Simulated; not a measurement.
# F6Cs2Cu, PBE with spin-orbit coupling: a self-consistent calculation at fixed positions

Program: an electronic-structure code (development build), plane waves with its own PAW datasets. The cell matches entry 1540258 of the Crystallography Open Database, at 1.014 times its volume per atom.

## Input

Lengths are in Å, energies in eV and positions fractional. Keys for the starting density, mixing and convergence are left out.

```yaml
crystal:
  lattice:
    - [-3.15231, 3.15231, 4.455006]
    - [3.15231, -3.15231, 4.455006]
    - [3.15231, 3.15231, -4.455006]
  atoms:
    - { symbol: F, position: [0.199, 0.199, 0.0] }
    - { symbol: F, position: [0.801, 0.801, 0.0] }
    - { symbol: F, position: [0.197, 0.197, 0.394] }
    - { symbol: F, position: [0.197, 0.803, 0.0] }
    - { symbol: F, position: [0.803, 0.803, 0.606] }
    - { symbol: F, position: [0.803, 0.197, 0.0] }
    - { symbol: Cs, position: [0.75, 0.25, 0.5] }
    - { symbol: Cs, position: [0.25, 0.75, 0.5] }
    - { symbol: Cu, position: [0.0, 0.0, 0.0] }
kpoints:
  mp_grid: { grid: [4, 4, 4], shift: [0.0, 0.0, 0.0] }
magnetization:
  noncollinear: true
  spin_orbit: true
scf:
  occupations: { method: fermi_dirac }
hamiltonian:
  pseudopotentials: { kind: paw_fr }
  xc: pbe
basis:
  ecutwfc: 420
```

## Result

- Free energy: -22826.5531 eV per cell, -2536.2837 eV per atom (its zero depends on the PAW datasets)
- Energy extrapolated to zero smearing: -22826.4445 eV per cell
- Valence electrons: 79
- k-points at the start of the run: 64 (the crystal's symmetry wasn't imposed)
- Spin: spinor wavefunctions, with every site's spin moment under 0.01 μB

Electrons near each atom are the smooth valence density's integral over a sphere (radii in Å: F 0.96, Cs 1.40, Cu 1.40). The spheres may overlap, only waves up to 11 Å⁻¹ are summed, and the values aren't ionic charges.

| Atom | Electrons |
|---|---|
| F 1 | 6.69 |
| F 2 | 6.69 |
| F 3 | 6.70 |
| F 4 | 6.70 |
| F 5 | 6.70 |
| F 6 | 6.70 |
| Cs 7 | 6.69 |
| Cs 8 | 6.69 |
| Cu 9 | 21.44 |

Long-wave Fourier components of the smooth valence density, as its integral over the cell times exp(-iG·r), in electrons:

| h k l | d, Å | Re | Im |
|---|---|---|---|
| 0 1 0 | 5.146 | 29.4 | 0.00 |
| 0 1 -1 | 5.146 | 29.4 | 0.00 |
| 1 0 0 | 5.146 | 29.4 | 0.00 |
| 1 0 -1 | 5.146 | 29.4 | 0.00 |
| 0 0 1 | 4.458 | 21.0 | 0.00 |
| 1 -1 0 | 4.458 | 21.0 | 0.00 |
| 1 1 -1 | 4.455 | 20.8 | 0.00 |
| 1 -1 1 | 3.152 | 14.6 | 0.00 |
| 1 -1 -1 | 3.152 | 14.6 | 0.00 |
| 0 2 -1 | 3.151 | 14.4 | 0.00 |
| 1 1 0 | 3.151 | 14.4 | 0.00 |
| 1 1 -2 | 3.151 | 14.4 | 0.00 |
| 2 0 -1 | 3.151 | 14.4 | 0.00 |
| 0 1 1 | 2.688 | 11.4 | 0.00 |

A later search on this cell and these settings reached a state 10 meV per atom lower, so the state above isn't the ground state.
